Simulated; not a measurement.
# AgGd, r2SCAN: a self-consistent calculation at fixed positions

Program: an electronic-structure code (development build), plane waves with its own PAW datasets. The cell matches entry 1509359 of the Crystallography Open Database, at 1.045 times its volume per atom.

## Input

Lengths are in Å, energies in eV and positions fractional. Keys for the starting density, mixing and convergence are left out.

```yaml
crystal:
  lattice:
    - [3.70714055, 0.0, 0.0]
    - [0.0, 3.70714055, 0.0]
    - [0.0, 0.0, 3.70714055]
  atoms:
    - { symbol: Ag, position: [0.0, 0.0, 0.0] }
    - { symbol: Gd, position: [0.5, 0.5, 0.5] }
kpoints:
  mp_grid: { grid: [5, 5, 5], shift: [0.0, 0.0, 0.0] }
magnetization:
  spin_polarized: false
scf:
  occupations: { method: fermi_dirac }
  lower_state_search: standard
hamiltonian:
  pseudopotentials: { kind: paw }
  xc: r2scan
basis:
  ecutwfc: 500
```

## Result

- Free energy: -16942.8977 eV per cell, -8471.4488 eV per atom (its zero depends on the PAW datasets)
- Energy extrapolated to zero smearing: -16942.8438 eV per cell
- Valence electrons: 37
- k-points at the start of the run: 63 (the crystal's symmetry wasn't imposed)
- Spin: not polarised

Electrons near each atom are the smooth valence density's integral over a sphere (radii in Å: Ag 1.40, Gd 1.40). The spheres may overlap, only waves up to 11 Å⁻¹ are summed, and the values aren't ionic charges.

| Atom | Electrons |
|---|---|
| Ag 1 | 18.12 |
| Gd 2 | 15.80 |

Long-wave Fourier components of the smooth valence density, as its integral over the cell times exp(-iG·r), in electrons:

| h k l | d, Å | Re | Im |
|---|---|---|---|
| 0 0 1 | 3.707 | 2.18 | 0.00 |
| 0 1 0 | 3.707 | 2.18 | 0.00 |
| 1 0 0 | 3.707 | 2.18 | 0.00 |
| 0 1 1 | 2.621 | 20.6 | 0.00 |
| 0 1 -1 | 2.621 | 20.6 | 0.00 |
| 1 0 1 | 2.621 | 20.6 | 0.00 |
| 1 0 -1 | 2.621 | 20.6 | 0.00 |
| 1 1 0 | 2.621 | 20.6 | 0.00 |
| 1 -1 0 | 2.621 | 20.6 | 0.00 |
| 1 1 1 | 2.140 | 1.61 | 0.00 |
| 1 1 -1 | 2.140 | 1.59 | 0.00 |
| 1 -1 1 | 2.140 | 1.59 | 0.00 |
| 1 -1 -1 | 2.140 | 1.59 | 0.00 |
| 0 0 2 | 1.854 | 13.3 | 0.00 |

This state isn't known to be the ground state.
